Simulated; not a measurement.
# Ni2Pt3S4, r2SCAN: a self-consistent calculation at fixed positions

Program: an electronic-structure code (development build), plane waves with its own PAW datasets. The cell is a known structure type with other elements put in, at an estimated volume. It was generated, and needn't be a real material.

## Input

Lengths are in Å, energies in eV and positions fractional. Keys for the starting density, mixing and convergence are left out.

```yaml
crystal:
  lattice:
    - [-2.867425, 4.864301, 0.0]
    - [2.867425, 0.0, 5.968192]
    - [2.867425, 4.864301, 0.0]
  atoms:
    - { symbol: Ni, position: [0.343, 0.686, 0.657] }
    - { symbol: Ni, position: [0.657, 0.314, 0.343] }
    - { symbol: Pt, position: [0.0, 0.0, 0.0] }
    - { symbol: S, position: [0.29, 0.24, 0.05] }
    - { symbol: S, position: [0.95, 0.24, 0.71] }
    - { symbol: S, position: [0.71, 0.76, 0.95] }
    - { symbol: S, position: [0.05, 0.76, 0.29] }
    - { symbol: Pt, position: [0.0, 0.0, 0.5] }
    - { symbol: Pt, position: [0.5, 0.0, 0.0] }
kpoints:
  mp_grid: { grid: [4, 3, 4], shift: [0.0, 0.0, 0.0] }
magnetization:
  spin_polarized: false
scf:
  occupations: { method: fermi_dirac }
  lower_state_search: "off"
hamiltonian:
  pseudopotentials: { kind: paw }
  xc: r2scan
basis:
  ecutwfc: 500
```

## Result

- Free energy: -52916.7705 eV per cell, -5879.6412 eV per atom (its zero depends on the PAW datasets)
- Energy extrapolated to zero smearing: -52916.5516 eV per cell
- Valence electrons: 114
- k-points at the start of the run: 17
- Spin: not polarised

Electrons near each atom are the smooth valence density's integral over a sphere (radii in Å: Ni 1.38, Pt 1.40, S 1.32). The spheres may overlap, only waves up to 11 Å⁻¹ are summed, and the values aren't ionic charges.

| Atom | Electrons |
|---|---|
| Ni 1 | 16.82 |
| Ni 2 | 16.82 |
| Pt 3 | 17.82 |
| S 4 | 6.04 |
| S 5 | 6.04 |
| S 6 | 6.04 |
| S 7 | 6.04 |
| Pt 8 | 17.89 |
| Pt 9 | 17.89 |

Long-wave Fourier components of the smooth valence density, as its integral over the cell times exp(-iG·r), in electrons:

| h k l | d, Å | Re | Im |
|---|---|---|---|
| 0 1 0 | 5.968 | 35.1 | 0.00 |
| 1 0 1 | 4.864 | 7.89 | 0.00 |
| 0 0 1 | 4.565 | 2.77 | 0.00 |
| 0 1 1 | 4.565 | 2.77 | 0.00 |
| 1 0 0 | 4.565 | 2.77 | 0.00 |
| 1 -1 0 | 4.565 | 2.77 | 0.00 |
| 1 1 1 | 3.771 | -24.9 | 0.00 |
| 1 -1 1 | 3.771 | -24.9 | 0.00 |
| 0 1 -1 | 3.099 | 34.9 | 0.00 |
| 0 2 1 | 3.099 | 34.9 | 0.00 |
| 1 1 0 | 3.099 | 34.9 | 0.00 |
| 1 -2 0 | 3.099 | 34.9 | 0.00 |
| 0 2 0 | 2.984 | 3.52 | 0.00 |
| 1 -1 -1 | 2.867 | 25.8 | 0.00 |

This state isn't known to be the ground state.
